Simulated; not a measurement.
# RbB, a composed functional: a self-consistent calculation at fixed positions

Program: an electronic-structure code (development build), plane waves with its own PAW datasets. The system is an isolated atom, molecule or cluster in a periodic box.

## Input

Lengths are in Å, energies in eV and positions fractional. Keys for the starting density, mixing and convergence are left out.

```yaml
crystal:
  lattice:
    - [10.263678, 0.0, 0.0]
    - [0.0, 10.263678, 0.0]
    - [0.0, 0.0, 10.263678]
  atoms:
    - { symbol: Rb, position: [0.5, 0.5, 0.361011048], spin: 2.0 }
    - { symbol: B, position: [0.5, 0.5, 0.638988952], spin: 0.0 }
kpoints:
  mp_grid: { grid: [1, 1, 1], shift: [0.0, 0.0, 0.0] }
magnetization:
  spin_polarized: true
scf:
  occupations: { method: fermi_dirac }
hamiltonian:
  pseudopotentials: { kind: paw }
  xc: { exchange: r2scan, correlation: pbe }
basis:
  ecutwfc: 500
```

## Result

- Free energy: -3428.4715 eV per cell, -1714.2357 eV per atom (its zero depends on the PAW datasets)
- Energy extrapolated to zero smearing: -3428.4690 eV per cell
- Valence electrons: 12
- k-points at the start of the run: 1 (the crystal's symmetry wasn't imposed)
- Spin: collinear
- Total spin moment of the cell: about 2.0 μB

Electrons near each atom are the smooth valence density's integral over a sphere (radii in Å: Rb 1.40, B 1.15). The spheres may overlap, only waves up to 11 Å⁻¹ are summed, and the values aren't ionic charges. The spin moments are the program's own, from other spheres that don't overlap.

| Atom | Electrons | Spin moment, μB |
|---|---|---|
| Rb 1 | 7.48 | 0.04 |
| B 2 | 2.07 | 1.05 |

Long-wave Fourier components of the smooth valence density, as its integral over the cell times exp(-iG·r), in electrons:

| h k l | d, Å | Re | Im |
|---|---|---|---|
| 0 0 1 | 10.264 | -7.17 | -3.39 |
| 0 1 0 | 10.264 | -11.1 | 0.00 |
| 1 0 0 | 10.264 | -11.1 | 0.00 |
| 0 1 1 | 7.258 | 6.65 | 3.32 |
| 0 1 -1 | 7.258 | 6.65 | -3.32 |
| 1 0 1 | 7.258 | 6.65 | 3.32 |
| 1 0 -1 | 7.258 | 6.65 | -3.32 |
| 1 1 0 | 7.258 | 10.5 | 0.00 |
| 1 -1 0 | 7.258 | 10.2 | 0.00 |
| 1 1 1 | 5.926 | -6.30 | -3.15 |
| 1 1 -1 | 5.926 | -6.30 | 3.15 |
| 1 -1 1 | 5.926 | -6.10 | -3.31 |
| 1 -1 -1 | 5.926 | -6.10 | 3.31 |
| 0 0 2 | 5.132 | -1.44 | 3.97 |

This state isn't known to be the ground state.
